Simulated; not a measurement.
# Ti2Ba2S4, r2SCAN: a self-consistent calculation at fixed positions

Program: an electronic-structure code (development build), plane waves with its own PAW datasets. The cell is a known structure type with other elements put in, at an estimated volume. It was generated, and needn't be a real material.

## Input

Lengths are in Å, energies in eV and positions fractional. Keys for the starting density, mixing and convergence are left out.

```yaml
crystal:
  lattice:
    - [3.57460971, 5.8032527, 0.0]
    - [3.57460971, -5.8032527, 0.0]
    - [2.016465, 0.0, -4.99092521]
  atoms:
    - { symbol: Ti, position: [0.0, 0.0, 0.75] }
    - { symbol: Ti, position: [0.0, 0.0, 0.25] }
    - { symbol: Ba, position: [0.355, 0.645, 0.75] }
    - { symbol: Ba, position: [0.645, 0.355, 0.25] }
    - { symbol: S, position: [0.312, 0.106, 0.9] }
    - { symbol: S, position: [0.894, 0.688, 0.6] }
    - { symbol: S, position: [0.688, 0.894, 0.1] }
    - { symbol: S, position: [0.106, 0.312, 0.4] }
kpoints:
  mp_grid: { grid: [3, 3, 4], shift: [0.0, 0.0, 0.5] }
magnetization:
  spin_polarized: false
scf:
  occupations: { method: fermi_dirac }
  lower_state_search: "off"
hamiltonian:
  pseudopotentials: { kind: paw }
  xc: r2scan
basis:
  ecutwfc: 500
```

## Result

- Free energy: -20574.7164 eV per cell, -2571.8395 eV per atom (its zero depends on the PAW datasets)
- Energy extrapolated to zero smearing: -20574.6315 eV per cell
- Valence electrons: 68
- k-points at the start of the run: 12
- Spin: not polarised

Electrons near each atom are the smooth valence density's integral over a sphere (radii in Å: Ti 1.40, Ba 1.40, S 1.32). The spheres may overlap, only waves up to 11 Å⁻¹ are summed, and the values aren't ionic charges.

| Atom | Electrons |
|---|---|
| Ti 1 | 11.53 |
| Ti 2 | 11.53 |
| Ba 3 | 7.32 |
| Ba 4 | 7.32 |
| S 5 | 5.54 |
| S 6 | 5.54 |
| S 7 | 5.54 |
| S 8 | 5.54 |

Long-wave Fourier components of the smooth valence density, as its integral over the cell times exp(-iG·r), in electrons:

| h k l | d, Å | Re | Im |
|---|---|---|---|
| 1 -1 0 | 5.803 | 22.4 | 0.00 |
| 0 1 0 | 5.756 | 15.9 | 0.00 |
| 1 0 0 | 5.756 | 15.9 | 0.00 |
| 0 1 1 | 4.580 | -2.60 | 0.00 |
| 1 0 1 | 4.580 | 2.60 | 0.00 |
| 1 -1 1 | 3.784 | -0.99 | 0.00 |
| 1 -1 -1 | 3.784 | 0.99 | 0.00 |
| 1 -2 0 | 3.341 | 22.3 | 0.00 |
| 2 -1 0 | 3.341 | 22.3 | 0.00 |
| 1 1 0 | 3.314 | 12.9 | 0.00 |
| 0 1 -1 | 3.280 | 13.2 | 0.00 |
| 1 0 -1 | 3.280 | -13.2 | 0.00 |
| 1 -2 -1 | 3.056 | 3.60 | 0.00 |
| 2 -1 1 | 3.056 | -3.60 | 0.00 |

This state isn't known to be the ground state.
